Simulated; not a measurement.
# WSn3CuO6TeBa2, PBE: a self-consistent calculation at fixed positions

Program: an electronic-structure code (development build), plane waves with its own PAW datasets. The cell is a stack of two films. It was generated, and needn't be a real material.

## Input

Lengths are in Å, energies in eV and positions fractional. Keys for the starting density, mixing and convergence are left out.

```yaml
crystal:
  lattice:
    - [5.776811, -0.195036, 0.026184]
    - [3.062295, -5.466116, 0.01628]
    - [0.034445, -0.004704, 7.822923]
  atoms:
    - { symbol: W, position: [0.826339, 0.733207, 0.164437] }
    - { symbol: Sn, position: [0.822097, 0.228864, 0.202396] }
    - { symbol: Sn, position: [0.295493, 0.26047, 0.165815] }
    - { symbol: Sn, position: [0.269732, 0.765949, 0.213653] }
    - { symbol: Cu, position: [0.893855, 0.1042, 0.643282] }
    - { symbol: O, position: [0.076321, 0.257839, 0.804539] }
    - { symbol: O, position: [0.242919, 0.960262, 0.509746] }
    - { symbol: O, position: [0.693788, 0.952455, 0.50193] }
    - { symbol: O, position: [0.570103, 0.23073, 0.769551] }
    - { symbol: Te, position: [0.26172, 0.391579, 0.91602] }
    - { symbol: O, position: [0.088958, 0.719243, 0.820653] }
    - { symbol: O, position: [0.665788, 0.507837, 0.508701] }
    - { symbol: Ba, position: [0.537685, 0.814178, 0.783722] }
    - { symbol: Ba, position: [0.213343, 0.426724, 0.519289] }
kpoints:
  mp_grid: { grid: [4, 4, 3], shift: [0.0, 0.5, 0.0] }
magnetization:
  spin_polarized: false
scf:
  occupations: { method: fermi_dirac }
  lower_state_search: "off"
hamiltonian:
  pseudopotentials: { kind: paw }
  xc: pbe
basis:
  ecutwfc: 420
```

## Result

- Free energy: -57351.5091 eV per cell, -4096.5364 eV per atom (its zero depends on the PAW datasets)
- Energy extrapolated to zero smearing: -57351.3515 eV per cell
- Valence electrons: 147
- k-points at the start of the run: 24
- Spin: not polarised

Electrons near each atom are the smooth valence density's integral over a sphere (radii in Å: W 1.40, Sn 1.40, Cu 1.40, O 0.95, Te 1.40, Ba 1.40). The spheres may overlap, only waves up to 11 Å⁻¹ are summed, and the values aren't ionic charges.

| Atom | Electrons |
|---|---|
| W 1 | 12.18 |
| Sn 2 | 12.20 |
| Sn 3 | 13.07 |
| Sn 4 | 12.30 |
| Cu 5 | 18.64 |
| O 6 | 5.72 |
| O 7 | 5.47 |
| O 8 | 5.42 |
| O 9 | 5.76 |
| Te 10 | 15.42 |
| O 11 | 5.63 |
| O 12 | 5.39 |
| Ba 13 | 7.43 |
| Ba 14 | 7.49 |

Long-wave Fourier components of the smooth valence density, as its integral over the cell times exp(-iG·r), in electrons:

| h k l | d, Å | Re | Im |
|---|---|---|---|
| 0 0 1 | 7.823 | 1.75 | 1.53 |
| 0 1 0 | 5.360 | 5.27 | -17.9 |
| 1 1 0 | 5.225 | 3.94 | 12.2 |
| 1 0 0 | 4.944 | 13.0 | -7.62 |
| 0 1 1 | 4.423 | -4.15 | 5.24 |
| 0 1 -1 | 4.420 | -28.0 | -6.80 |
| 1 1 1 | 4.362 | -23.0 | 15.8 |
| 1 1 -1 | 4.328 | -13.6 | 7.99 |
| 1 0 1 | 4.193 | -4.36 | -13.2 |
| 1 0 -1 | 4.166 | 0.29 | -20.2 |
| 0 0 2 | 3.911 | -20.6 | -24.7 |
| 0 1 2 | 3.161 | -13.8 | -15.1 |
| 0 1 -2 | 3.158 | -1.38 | 18.9 |
| 1 1 2 | 3.144 | -17.9 | -12.7 |

This state isn't known to be the ground state.
